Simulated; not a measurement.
# Br6Sc2, PBE0: a self-consistent calculation at fixed positions

Program: an electronic-structure code (development build), plane waves with its own PAW datasets. The cell is a known structure type with other elements put in, at an estimated volume. It was generated, and needn't be a real material.

## Input

Lengths are in Å, energies in eV and positions fractional. Keys for the starting density, mixing and convergence are left out.

```yaml
crystal:
  lattice:
    - [3.313506, 5.739155, 0.0]
    - [-3.313506, 5.739155, 0.0]
    - [0.0, -3.826103, 6.152274]
  atoms:
    - { symbol: Br, position: [0.082, 0.4153, 0.246] }
    - { symbol: Br, position: [0.7487, 0.082, 0.246] }
    - { symbol: Br, position: [0.4153, 0.7487, 0.246] }
    - { symbol: Br, position: [0.918, 0.5847, 0.754] }
    - { symbol: Br, position: [0.2513, 0.918, 0.754] }
    - { symbol: Br, position: [0.5847, 0.2513, 0.754] }
    - { symbol: Sc, position: [0.3333, 0.3333, 0.9999] }
    - { symbol: Sc, position: [0.6667, 0.6667, 0.0001] }
kpoints:
  mp_grid: { grid: [2, 2, 2], shift: [0, 0, 0] }
magnetization:
  spin_polarized: false
scf:
  occupations: { method: gaussian, width: 0.074 }
hamiltonian:
  pseudopotentials: { kind: paw }
  xc: pbe0
basis:
  ecutwfc: 420
```

## Result

The hybrid ran on the mesh above. Its free energy and density were then corrected to a 4×4×3 mesh, by adding the change that a PBE run showed between the two meshes.

- Free energy: -20996.8844 eV per cell, -2624.6106 eV per atom (its zero depends on the PAW datasets)
- Valence electrons: 64
- k-points at the start of the run: 4
- Spin: not polarised

Electrons near each atom are the smooth valence density's integral over a sphere (radii in Å: Br 1.40, Sc 1.40). The spheres may overlap, only waves up to 11 Å⁻¹ are summed, and the values aren't ionic charges.

| Atom | Electrons |
|---|---|
| Br 1 | 6.13 |
| Br 2 | 6.13 |
| Br 3 | 6.13 |
| Br 4 | 6.13 |
| Br 5 | 6.13 |
| Br 6 | 6.13 |
| Sc 7 | 9.35 |
| Sc 8 | 9.35 |

Long-wave Fourier components of the smooth valence density, as its integral over the cell times exp(-iG·r), in electrons:

| h k l | d, Å | Re | Im |
|---|---|---|---|
| 0 0 1 | 6.152 | 19.2 | 0.00 |
| 1 1 -1 | 5.480 | -8.72 | 0.00 |
| 0 1 0 | 5.480 | -8.72 | 0.00 |
| 1 0 0 | 5.480 | -8.72 | 0.00 |
| 0 1 -1 | 4.874 | -8.29 | 0.00 |
| 1 0 -1 | 4.874 | -8.29 | 0.00 |
| 1 1 0 | 4.874 | -8.29 | 0.00 |
| 1 1 -2 | 3.596 | -6.94 | 0.00 |
| 0 1 1 | 3.596 | -6.94 | 0.00 |
| 1 0 1 | 3.596 | -6.94 | 0.00 |
| 1 2 -1 | 3.313 | 3.15 | 0.00 |
| 2 1 -1 | 3.313 | 3.15 | 0.00 |
| 1 -1 0 | 3.313 | 3.15 | 0.00 |
| 0 1 -2 | 3.105 | -6.28 | 0.00 |

This state isn't known to be the ground state.
